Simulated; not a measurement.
# Y2S5Ir, PBE: a self-consistent calculation at fixed positions

Program: an electronic-structure code (development build), plane waves with its own PAW datasets. The cell is a crystal's, with a point defect. It was generated, and needn't be a real material.

## Input

Lengths are in Å, energies in eV and positions fractional. Keys for the starting density, mixing and convergence are left out.

```yaml
crystal:
  lattice:
    - [5.078061, -0.088308, -0.030503]
    - [-0.060305, 3.479471, 0.004342]
    - [-1.243572, 0.031839, 9.23807]
  atoms:
    - { symbol: "Y", position: [0.287596, 0.242226, 0.155413] }
    - { symbol: "Y", position: [0.706285, 0.759315, 0.845776] }
    - { symbol: S, position: [0.470443, 0.241426, 0.679956] }
    - { symbol: Ir, position: [0.53893, 0.741391, 0.324113] }
    - { symbol: S, position: [0.754926, 0.254916, 0.047256] }
    - { symbol: S, position: [0.237645, 0.740576, 0.946094] }
    - { symbol: S, position: [0.883542, 0.262581, 0.668254] }
    - { symbol: S, position: [0.110019, 0.743076, 0.330341] }
kpoints:
  mp_grid: { grid: [4, 5, 2], shift: [0.5, 0.5, 0.5] }
magnetization:
  spin_polarized: false
scf:
  occupations: { method: fermi_dirac }
  lower_state_search: "off"
hamiltonian:
  pseudopotentials: { kind: paw }
  xc: pbe
basis:
  ecutwfc: 420
```

## Result

- Free energy: -24146.6066 eV per cell, -3018.3258 eV per atom (its zero depends on the PAW datasets)
- Energy extrapolated to zero smearing: -24146.4801 eV per cell
- Valence electrons: 69
- k-points at the start of the run: 20
- Spin: not polarised

Electrons near each atom are the smooth valence density's integral over a sphere (radii in Å: Y 1.40, S 1.32, Ir 1.40). The spheres may overlap, only waves up to 11 Å⁻¹ are summed, and the values aren't ionic charges.

| Atom | Electrons |
|---|---|
| Y 1 | 9.40 |
| Y 2 | 9.33 |
| S 3 | 5.46 |
| Ir 4 | 15.97 |
| S 5 | 5.46 |
| S 6 | 5.43 |
| S 7 | 5.37 |
| S 8 | 5.47 |

Long-wave Fourier components of the smooth valence density, as its integral over the cell times exp(-iG·r), in electrons:

| h k l | d, Å | Re | Im |
|---|---|---|---|
| 0 0 1 | 9.230 | 6.88 | -9.13 |
| 1 0 0 | 5.026 | -14.7 | 2.51 |
| 1 0 -1 | 4.698 | 13.8 | -8.77 |
| 0 0 2 | 4.615 | -13.8 | 7.70 |
| 1 0 1 | 4.177 | -7.61 | 6.33 |
| 1 0 -2 | 3.663 | 14.2 | 5.62 |
| 0 1 0 | 3.478 | -0.45 | 8.02 |
| 0 1 1 | 3.257 | 6.24 | -2.89 |
| 0 1 -1 | 3.252 | -5.31 | -4.07 |
| 1 0 2 | 3.186 | 1.11 | -7.00 |
| 0 0 3 | 3.077 | 10.3 | 1.57 |
| 1 -1 0 | 2.907 | 4.24 | 6.89 |
| 1 -1 -1 | 2.840 | -3.80 | -0.48 |
| 1 1 0 | 2.816 | -4.19 | -6.90 |

This state isn't known to be the ground state.
